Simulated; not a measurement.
# ErV2O8K3H, r2SCAN +U: a self-consistent calculation at fixed positions

Program: an electronic-structure code (development build), plane waves with its own PAW datasets. The cell is a crystal's, with a point defect. It was generated, and needn't be a real material.

## Input

Lengths are in Å, energies in eV and positions fractional. Keys for the starting density, mixing and convergence are left out.

```yaml
crystal:
  lattice:
    - [6.059991, 0.008333, 0.032317]
    - [-3.022779, 5.210487, -0.016402]
    - [0.041791, -0.000363, 7.833383]
  atoms:
    - { symbol: Er, position: [0.002739, 0.993797, 0.447161] }
    - { symbol: V, position: [0.648223, 0.340013, 0.758953] }
    - { symbol: V, position: [0.364561, 0.683306, 0.267856] }
    - { symbol: O, position: [0.661976, 0.358213, 0.960439] }
    - { symbol: O, position: [0.335945, 0.682948, 0.028328] }
    - { symbol: O, position: [0.378939, 0.179396, 0.658304] }
    - { symbol: O, position: [0.830853, 0.11616, 0.679276] }
    - { symbol: O, position: [0.85119, 0.637069, 0.677758] }
    - { symbol: O, position: [0.148626, 0.338964, 0.307753] }
    - { symbol: O, position: [0.196013, 0.831982, 0.308197] }
    - { symbol: O, position: [0.621125, 0.821288, 0.314456] }
    - { symbol: K, position: [0.6845, 0.368869, 0.317418] }
    - { symbol: K, position: [0.350894, 0.661692, 0.703768] }
    - { symbol: K, position: [0.009219, 0.024022, 0.015253] }
    - { symbol: H, position: [0.430468, 0.481611, 0.007465] }
kpoints:
  mp_grid: { grid: [4, 4, 3], shift: [0.0, 0.0, 0.0] }
magnetization:
  spin_polarized: false
scf:
  occupations: { method: fermi_dirac }
hamiltonian:
  pseudopotentials: { kind: paw }
  xc: r2scan
  hubbard:
    projectors: all-electron-ortho-atomic
    sites:
      - { species: Er, l: f, u_eff: 7.38 }
      - { species: V, l: d, u_eff: 3.57 }
basis:
  ecutwfc: 500
```

## Result

- Free energy: -27121.9560 eV per cell, -1808.1304 eV per atom (its zero depends on the PAW datasets)
- Energy extrapolated to zero smearing: -27121.9289 eV per cell
- Valence electrons: 124
- k-points at the start of the run: 26
- Spin: not polarised

Electrons near each atom are the smooth valence density's integral over a sphere (radii in Å: Er 1.40, V 1.40, O 0.95, K 1.40, H 0.66). The spheres may overlap, only waves up to 11 Å⁻¹ are summed, and the values aren't ionic charges.

| Atom | Electrons |
|---|---|
| Er 1 | 20.29 |
| V 2 | 14.88 |
| V 3 | 15.63 |
| O 4 | 5.81 |
| O 5 | 5.54 |
| O 6 | 5.79 |
| O 7 | 5.53 |
| O 8 | 5.71 |
| O 9 | 5.73 |
| O 10 | 5.80 |
| O 11 | 6.29 |
| K 12 | 7.83 |
| K 13 | 7.85 |
| K 14 | 7.79 |
| H 15 | 0.45 |

Eigenvalues of the Hubbard occupation matrices (for one spin):

- Er 1 4f: 0.01 0.93 0.99 0.99 0.99 1.00 1.00
- V 2 3d: 0.26 0.28 0.35 0.37 0.38
- V 3 3d: 0.25 0.29 0.33 0.36 0.41

Long-wave Fourier components of the smooth valence density, as its integral over the cell times exp(-iG·r), in electrons:

| h k l | d, Å | Re | Im |
|---|---|---|---|
| 0 0 1 | 7.833 | -20.0 | -7.15 |
| 1 0 0 | 5.246 | 2.19 | -0.14 |
| 1 -1 0 | 5.233 | 9.35 | 0.05 |
| 0 1 0 | 5.215 | 5.66 | 2.30 |
| 1 0 1 | 4.377 | -32.1 | -6.62 |
| 1 -1 1 | 4.370 | 5.26 | -3.40 |
| 0 1 -1 | 4.341 | -33.5 | 5.22 |
| 0 1 1 | 4.340 | 2.18 | -8.19 |
| 1 0 -1 | 4.340 | 3.31 | 6.24 |
| 1 -1 -1 | 4.333 | -31.7 | 5.12 |
| 0 0 2 | 3.917 | -18.6 | 11.9 |
| 1 0 2 | 3.152 | 21.7 | 5.37 |
| 1 -1 2 | 3.150 | 24.3 | 2.76 |
| 0 1 -2 | 3.132 | 21.6 | -7.19 |

This state isn't known to be the ground state.
